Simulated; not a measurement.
# Mn2Si2, RPBE: a self-consistent calculation at fixed positions

Program: an electronic-structure code (development build), plane waves with its own PAW datasets. The cell is a crystal's, with a point defect. It was generated, and needn't be a real material.

## Input

Lengths are in Å, energies in eV and positions fractional. Keys for the starting density, mixing and convergence are left out.

```yaml
crystal:
  lattice:
    - [-0.047526, 3.936282, -0.011768]
    - [3.996755, -0.047526, 0.00635]
    - [1.966284, 1.959817, -5.29337]
  atoms:
    - { symbol: Mn, position: [0.820583, 0.242746, 0.464419] }
    - { symbol: Mn, position: [0.310353, 0.71478, 0.540662] }
    - { symbol: Si, position: [0.343123, 0.379066, 0.226483] }
    - { symbol: Si, position: [0.61652, 0.670397, 0.747626] }
kpoints:
  mp_grid: { grid: [5, 5, 4], shift: [0.0, 0.5, 0.0] }
magnetization:
  spin_polarized: false
scf:
  occupations: { method: methfessel_paxton, width: 0.0294 }
  lower_state_search: "off"
hamiltonian:
  pseudopotentials: { kind: paw }
  xc: rpbe
basis:
  ecutwfc: 420
```

## Result

- Free energy: -9080.2380 eV per cell, -2270.0595 eV per atom (its zero depends on the PAW datasets)
- Energy extrapolated to zero smearing: -9080.2380 eV per cell
- Valence electrons: 38
- k-points at the start of the run: 51
- Spin: not polarised

Electrons near each atom are the smooth valence density's integral over a sphere (radii in Å: Mn 1.40, Si 1.40). The spheres may overlap, only waves up to 11 Å⁻¹ are summed, and the values aren't ionic charges.

| Atom | Electrons |
|---|---|
| Mn 1 | 14.73 |
| Mn 2 | 14.68 |
| Si 3 | 3.58 |
| Si 4 | 3.89 |

Long-wave Fourier components of the smooth valence density, as its integral over the cell times exp(-iG·r), in electrons:

| h k l | d, Å | Re | Im |
|---|---|---|---|
| 0 0 1 | 5.291 | -25.2 | 0.44 |
| 0 1 0 | 3.742 | -4.04 | 0.07 |
| 0 1 1 | 3.734 | -6.39 | -0.20 |
| 1 0 1 | 3.696 | 1.81 | -2.63 |
| 1 0 0 | 3.682 | -1.40 | -0.59 |
| 1 -1 0 | 2.838 | -15.3 | 11.1 |
| 1 1 1 | 2.771 | -17.0 | 5.93 |
| 0 1 -1 | 2.648 | 7.16 | 0.61 |
| 0 0 2 | 2.645 | 15.6 | -0.78 |
| 0 1 2 | 2.640 | 8.11 | 0.69 |
| 1 0 2 | 2.634 | -6.56 | 3.93 |
| 1 0 -1 | 2.619 | -3.61 | 2.22 |
| 1 -1 1 | 2.508 | 14.8 | -9.39 |
| 1 -1 -1 | 2.494 | 15.5 | -9.13 |

This state isn't known to be the ground state.
